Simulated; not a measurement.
# Mg2TlLi, a composed functional: a self-consistent calculation at fixed positions

Program: an electronic-structure code (development build), plane waves with its own PAW datasets. The cell is strained, with displaced atoms. It was generated, and needn't be a real material.

## Input

Lengths are in Å, energies in eV and positions fractional. Keys for the starting density, mixing and convergence are left out.

```yaml
crystal:
  lattice:
    - [-0.044531, 3.460193, 3.459348]
    - [3.403939, -0.004545, 3.419363]
    - [3.379796, 3.396065, 0.019598]
  atoms:
    - { symbol: Mg, position: [0.247478, 0.283475, 0.261986] }
    - { symbol: Mg, position: [0.760256, 0.781023, 0.728666] }
    - { symbol: Tl, position: [0.015474, 0.978783, 0.997315] }
    - { symbol: Li, position: [0.519083, 0.492136, 0.479466] }
kpoints:
  mp_grid: { grid: [5, 5, 5], shift: [0.5, 0.5, 0.0] }
magnetization:
  spin_polarized: false
scf:
  occupations: { method: fermi_dirac, width: 0.0562 }
  lower_state_search: "off"
hamiltonian:
  pseudopotentials: { kind: paw }
  xc:
    exchange: { pbe: { weight: 1.0, kappa: 0.733, mu: 0.1157 } }
    correlation: { pbe: { weight: 1.0, beta: 0.0833 } }
basis:
  ecutwfc: 420
```

## Result

- Free energy: -15272.4986 eV per cell, -3818.1247 eV per atom (its zero depends on the PAW datasets)
- Energy extrapolated to zero smearing: -15272.4929 eV per cell
- Valence electrons: 36
- k-points at the start of the run: 63
- Spin: not polarised

Electrons near each atom are the smooth valence density's integral over a sphere (radii in Å: Mg 1.40, Tl 1.40, Li 1.40). The spheres may overlap, only waves up to 11 Å⁻¹ are summed, and the values aren't ionic charges.

| Atom | Electrons |
|---|---|
| Mg 1 | 8.94 |
| Mg 2 | 8.92 |
| Tl 3 | 11.46 |
| Li 4 | 2.64 |

Long-wave Fourier components of the smooth valence density, as its integral over the cell times exp(-iG·r), in electrons:

| h k l | d, Å | Re | Im |
|---|---|---|---|
| 1 0 0 | 4.012 | 7.44 | -0.63 |
| 0 1 0 | 3.950 | 6.53 | 1.10 |
| 1 1 1 | 3.943 | 7.84 | 0.11 |
| 0 0 1 | 3.913 | 5.05 | -0.18 |
| 1 0 1 | 3.429 | -5.07 | -0.69 |
| 1 1 0 | 3.429 | -4.72 | 3.52 |
| 0 1 1 | 3.414 | -4.89 | 4.11 |
| 2 1 1 | 2.446 | 19.3 | -3.15 |
| 1 -1 0 | 2.444 | 19.3 | 0.80 |
| 1 0 -1 | 2.426 | 19.3 | -1.66 |
| 1 2 1 | 2.412 | 18.3 | -3.82 |
| 0 1 -1 | 2.404 | 18.9 | -2.44 |
| 1 1 2 | 2.396 | 18.9 | -1.44 |
| 2 0 1 | 2.090 | 2.74 | -0.56 |

This state isn't known to be the ground state.
